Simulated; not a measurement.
# ZnCl2H4Zr2, PBE: a self-consistent calculation at fixed positions

Program: an electronic-structure code (development build), plane waves with its own PAW datasets. The cell is a stack of two films. It was generated, and needn't be a real material.

## Input

Lengths are in Å, energies in eV and positions fractional. Keys for the starting density, mixing and convergence are left out.

```yaml
crystal:
  lattice:
    - [3.518921, 0.043629, -0.006243]
    - [-1.713906, -3.188733, 0.001324]
    - [-0.021314, 0.006403, 12.506123]
  atoms:
    - { symbol: Zn, position: [0.614145, 0.371834, 0.46223] }
    - { symbol: Cl, position: [0.29515, 0.78134, 0.341424] }
    - { symbol: Cl, position: [0.611191, 0.419166, 0.063002] }
    - { symbol: H, position: [0.410551, 0.497753, 0.732832] }
    - { symbol: H, position: [0.696082, 0.087477, 0.93877] }
    - { symbol: H, position: [0.711407, 0.210762, 0.635213] }
    - { symbol: H, position: [0.021396, 0.773715, 0.856216] }
    - { symbol: Zr, position: [0.368099, 0.572551, 0.580369] }
    - { symbol: Zr, position: [0.842599, 0.227465, 0.786011] }
kpoints:
  mp_grid: { grid: [6, 6, 2], shift: [0.5, 0.0, 0.5] }
magnetization:
  spin_polarized: false
scf:
  occupations: { method: fermi_dirac, width: 0.0152 }
  lower_state_search: "off"
hamiltonian:
  pseudopotentials: { kind: paw }
  xc: pbe
basis:
  ecutwfc: 420
```

## Result

- Free energy: -13906.9642 eV per cell, -1545.2182 eV per atom (its zero depends on the PAW datasets)
- Energy extrapolated to zero smearing: -13906.9624 eV per cell
- Valence electrons: 54
- k-points at the start of the run: 36
- Spin: not polarised

Electrons near each atom are the smooth valence density's integral over a sphere (radii in Å: Zn 1.40, Cl 1.28, H 0.66, Zr 1.40). The spheres may overlap, only waves up to 11 Å⁻¹ are summed, and the values aren't ionic charges.

| Atom | Electrons |
|---|---|
| Zn 1 | 11.94 |
| Cl 2 | 6.17 |
| Cl 3 | 5.96 |
| H 4 | 0.74 |
| H 5 | 0.54 |
| H 6 | 0.71 |
| H 7 | 0.65 |
| Zr 8 | 10.47 |
| Zr 9 | 10.07 |

Long-wave Fourier components of the smooth valence density, as its integral over the cell times exp(-iG·r), in electrons:

| h k l | d, Å | Re | Im |
|---|---|---|---|
| 0 0 1 | 12.506 | -15.4 | 8.42 |
| 0 0 2 | 6.253 | 7.31 | 2.21 |
| 0 0 3 | 4.169 | -5.58 | -9.06 |
| 0 1 0 | 3.167 | -13.0 | -8.02 |
| 0 0 4 | 3.127 | 3.15 | -9.09 |
| 1 0 0 | 3.079 | -11.1 | 5.76 |
| 1 -1 0 | 3.074 | -5.27 | -1.73 |
| 0 1 -1 | 3.071 | 2.53 | -0.50 |
| 0 1 1 | 3.070 | 13.4 | -0.77 |
| 1 0 -1 | 2.992 | 12.4 | -0.81 |
| 1 0 1 | 2.987 | 5.24 | 7.76 |
| 1 -1 -1 | 2.987 | 9.41 | 2.19 |
| 1 -1 1 | 2.983 | -9.29 | -0.38 |
| 0 1 -2 | 2.827 | -11.5 | -6.58 |

This state isn't known to be the ground state.
